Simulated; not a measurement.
# Cs2GaAgI6, RPBE: a self-consistent calculation at fixed positions

Program: an electronic-structure code (development build), plane waves with its own PAW datasets. The cell is a known structure type with other elements put in, at an estimated volume. It was generated, and needn't be a real material.

## Input

Lengths are in Å, energies in eV and positions fractional. Keys for the starting density, mixing and convergence are left out.

```yaml
crystal:
  lattice:
    - [0.0, 5.739236, 5.739236]
    - [5.739236, 0.0, 5.739236]
    - [5.739236, 5.739236, 0.0]
  atoms:
    - { symbol: Cs, position: [0.25, 0.25, 0.25] }
    - { symbol: Cs, position: [0.75, 0.75, 0.75] }
    - { symbol: Ga, position: [0.0, 0.0, 0.0] }
    - { symbol: Ag, position: [0.5, 0.5, 0.5] }
    - { symbol: I, position: [0.76021, 0.23979, 0.23979] }
    - { symbol: I, position: [0.23979, 0.76021, 0.23979] }
    - { symbol: I, position: [0.23979, 0.76021, 0.76021] }
    - { symbol: I, position: [0.76021, 0.23979, 0.76021] }
    - { symbol: I, position: [0.23979, 0.23979, 0.76021] }
    - { symbol: I, position: [0.76021, 0.76021, 0.23979] }
kpoints:
  mp_grid: { grid: [3, 3, 3], shift: [0.0, 0.0, 0.0] }
magnetization:
  spin_polarized: false
scf:
  occupations: { method: gaussian, width: 0.0104 }
  lower_state_search: "off"
hamiltonian:
  pseudopotentials: { kind: paw }
  xc: rpbe
basis:
  ecutwfc: 420
```

## Result

- Free energy: -67887.7129 eV per cell, -6788.7713 eV per atom (its zero depends on the PAW datasets)
- Energy extrapolated to zero smearing: -67887.7125 eV per cell
- Valence electrons: 152
- k-points at the start of the run: 4
- Spin: not polarised

Electrons near each atom are the smooth valence density's integral over a sphere (radii in Å: Cs 1.40, Ga 1.40, Ag 1.40, I 1.40). The spheres may overlap, only waves up to 11 Å⁻¹ are summed, and the values aren't ionic charges.

| Atom | Electrons |
|---|---|
| Cs 1 | 6.71 |
| Cs 2 | 6.71 |
| Ga 3 | 11.86 |
| Ag 4 | 17.88 |
| I 5 | 15.13 |
| I 6 | 15.13 |
| I 7 | 15.13 |
| I 8 | 15.13 |
| I 9 | 15.13 |
| I 10 | 15.13 |

Long-wave Fourier components of the smooth valence density, as its integral over the cell times exp(-iG·r), in electrons:

| h k l | d, Å | Re | Im |
|---|---|---|---|
| 0 0 1 | 6.627 | 0.30 | 0.00 |
| 0 1 0 | 6.627 | 0.30 | 0.00 |
| 1 0 0 | 6.627 | 0.30 | 0.00 |
| 1 1 1 | 6.627 | 0.30 | 0.00 |
| 0 1 1 | 5.739 | 44.6 | 0.00 |
| 1 0 1 | 5.739 | 44.6 | 0.00 |
| 1 1 0 | 5.739 | 44.6 | 0.00 |
| 1 2 1 | 4.058 | 9.87 | 0.00 |
| 2 1 1 | 4.058 | 9.87 | 0.00 |
| 0 1 -1 | 4.058 | 9.87 | 0.00 |
| 1 0 -1 | 4.058 | 9.87 | 0.00 |
| 1 1 2 | 4.058 | 9.87 | 0.00 |
| 1 -1 0 | 4.058 | 9.87 | 0.00 |
| 0 1 2 | 3.461 | -5.63 | 0.00 |

This state isn't known to be the ground state.
